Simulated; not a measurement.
# F6CdSn, PBE: a self-consistent calculation at fixed positions

Program: an electronic-structure code (development build), plane waves with its own PAW datasets. The cell is a known structure type with other elements put in, at an estimated volume. It was generated, and needn't be a real material.

## Input

Lengths are in Å, energies in eV and positions fractional. Keys for the starting density, mixing and convergence are left out.

```yaml
crystal:
  lattice:
    - [5.246611, 0.0, 0.0]
    - [-2.549758, 4.641819, 0.0]
    - [0.069373, -2.768233, 4.95712]
  atoms:
    - { symbol: F, position: [0.2508, 0.8537, 0.7367] }
    - { symbol: F, position: [0.7492, 0.1463, 0.2633] }
    - { symbol: F, position: [0.5758, 0.4399, 0.7232] }
    - { symbol: F, position: [0.4242, 0.5601, 0.2768] }
    - { symbol: F, position: [0.8644, 0.1243, 0.7376] }
    - { symbol: F, position: [0.1356, 0.8757, 0.2624] }
    - { symbol: Cd, position: [0.0, 0.0, 0.0] }
    - { symbol: Sn, position: [0.5, 0.0, 0.5] }
kpoints:
  mp_grid: { grid: [4, 5, 4], shift: [0.0, 0.0, 0.0] }
magnetization:
  spin_polarized: false
scf:
  occupations: { method: fermi_dirac, width: 0.1136 }
  lower_state_search: "off"
hamiltonian:
  pseudopotentials: { kind: paw }
  xc: pbe
basis:
  ecutwfc: 420
```

## Result

- Free energy: -19130.9496 eV per cell, -2391.3687 eV per atom (its zero depends on the PAW datasets)
- Energy extrapolated to zero smearing: -19130.9496 eV per cell
- Valence electrons: 76
- k-points at the start of the run: 42
- Spin: not polarised

Electrons near each atom are the smooth valence density's integral over a sphere (radii in Å: F 0.96, Cd 1.40, Sn 1.40). The spheres may overlap, only waves up to 11 Å⁻¹ are summed, and the values aren't ionic charges.

| Atom | Electrons |
|---|---|
| F 1 | 6.74 |
| F 2 | 6.74 |
| F 3 | 6.73 |
| F 4 | 6.73 |
| F 5 | 6.74 |
| F 6 | 6.74 |
| Cd 7 | 18.70 |
| Sn 8 | 12.89 |

Long-wave Fourier components of the smooth valence density, as the integral over the cell of the density times exp(-iG·r), in electrons:

| h k l | d, Å | Re | Im |
|---|---|---|---|
| 0 0 1 | 4.957 | 1.76 | 0.00 |
| 1 0 0 | 4.454 | 2.99 | 0.00 |
| 1 -1 0 | 4.354 | 3.41 | 0.00 |
| 0 1 -1 | 4.342 | 3.14 | 0.00 |
| 0 1 0 | 4.053 | 30.0 | 0.00 |
| 1 -1 1 | 3.851 | 28.5 | 0.00 |
| 1 0 -1 | 3.818 | 28.3 | 0.00 |
| 1 0 1 | 2.967 | 20.1 | 0.00 |
| 1 -1 -1 | 2.893 | 16.7 | 0.00 |
| 0 1 -2 | 2.811 | 17.0 | 0.00 |
| 1 1 -1 | 2.678 | 10.1 | 0.00 |
| 1 -2 1 | 2.644 | 2.62 | 0.00 |
| 2 -1 0 | 2.622 | 2.98 | 0.00 |
| 0 1 1 | 2.581 | 8.31 | 0.00 |

This state isn't known to be the ground state.
